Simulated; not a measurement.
# Dy2Au4, PBE: a self-consistent calculation at fixed positions

Program: an electronic-structure code (development build), plane waves with its own PAW datasets. The cell matches entry 1510389 of the Crystallography Open Database, at 1.024 times its volume per atom.

## Input

Lengths are in Å, energies in eV and positions fractional. Keys for the starting density, mixing and convergence are left out.

```yaml
crystal:
  lattice:
    - [0.0, 0.0, 9.01268932]
    - [3.71110737, 0.0, 0.0]
    - [0.0, 3.71110737, 0.0]
  atoms:
    - { symbol: Dy, position: [0.0, 0.0, 0.0], spin: 5.0 }
    - { symbol: Dy, position: [0.5, 0.5, 0.5], spin: -5.0 }
    - { symbol: Au, position: [0.33, 0.0, 0.0], spin: 0.0 }
    - { symbol: Au, position: [0.83, 0.5, 0.5], spin: 0.0 }
    - { symbol: Au, position: [0.17, 0.5, 0.5], spin: 0.0 }
    - { symbol: Au, position: [0.67, 0.0, 0.0], spin: 0.0 }
kpoints:
  mp_grid: { grid: [2, 5, 5], shift: [0.0, 0.0, 0.0] }
magnetization:
  spin_polarized: true
scf:
  occupations: { method: fermi_dirac }
hamiltonian:
  pseudopotentials: { kind: paw }
  xc: pbe
basis:
  ecutwfc: 420
```

## Result

- Free energy: -73812.9639 eV per cell, -12302.1606 eV per atom (its zero depends on the PAW datasets)
- Energy extrapolated to zero smearing: -73812.7835 eV per cell
- Valence electrons: 116
- k-points at the start of the run: 26 (the crystal's symmetry wasn't imposed)
- Spin: collinear
- Total spin moment of the cell: about 0.0 μB

Electrons near each atom are the smooth valence density's integral over a sphere (radii in Å: Dy 1.40, Au 1.40). The spheres may overlap, only waves up to 11 Å⁻¹ are summed, and the values aren't ionic charges. The spin moments are the program's own, from other spheres that don't overlap.

| Atom | Electrons | Spin moment, μB |
|---|---|---|
| Dy 1 | 17.86 | 4.68 |
| Dy 2 | 17.86 | -4.68 |
| Au 3 | 17.88 | 0.01 |
| Au 4 | 17.88 | -0.01 |
| Au 5 | 17.88 | -0.01 |
| Au 6 | 17.88 | 0.01 |

Long-wave Fourier components of the smooth valence density, as its integral over the cell times exp(-iG·r), in electrons:

| h k l | d, Å | Re | Im |
|---|---|---|---|
| 2 0 0 | 4.506 | -0.99 | 0.00 |
| 1 0 1 | 3.432 | 2.31 | 0.00 |
| 1 0 -1 | 3.432 | 2.31 | 0.00 |
| 1 1 0 | 3.432 | 2.31 | 0.00 |
| 1 -1 0 | 3.432 | 2.31 | 0.00 |
| 0 1 1 | 2.624 | 63.7 | 0.00 |
| 0 1 -1 | 2.624 | 63.7 | 0.00 |
| 3 0 1 | 2.335 | 55.8 | 0.00 |
| 3 0 -1 | 2.335 | 55.8 | 0.00 |
| 3 1 0 | 2.335 | 55.8 | 0.00 |
| 3 -1 0 | 2.335 | 55.8 | 0.00 |
| 2 1 1 | 2.268 | 1.68 | 0.00 |
| 2 1 -1 | 2.268 | 1.68 | 0.00 |
| 2 -1 1 | 2.268 | 1.67 | 0.00 |

This state isn't known to be the ground state. An open f shell has many self-consistent states, and a run often ends in a higher one.
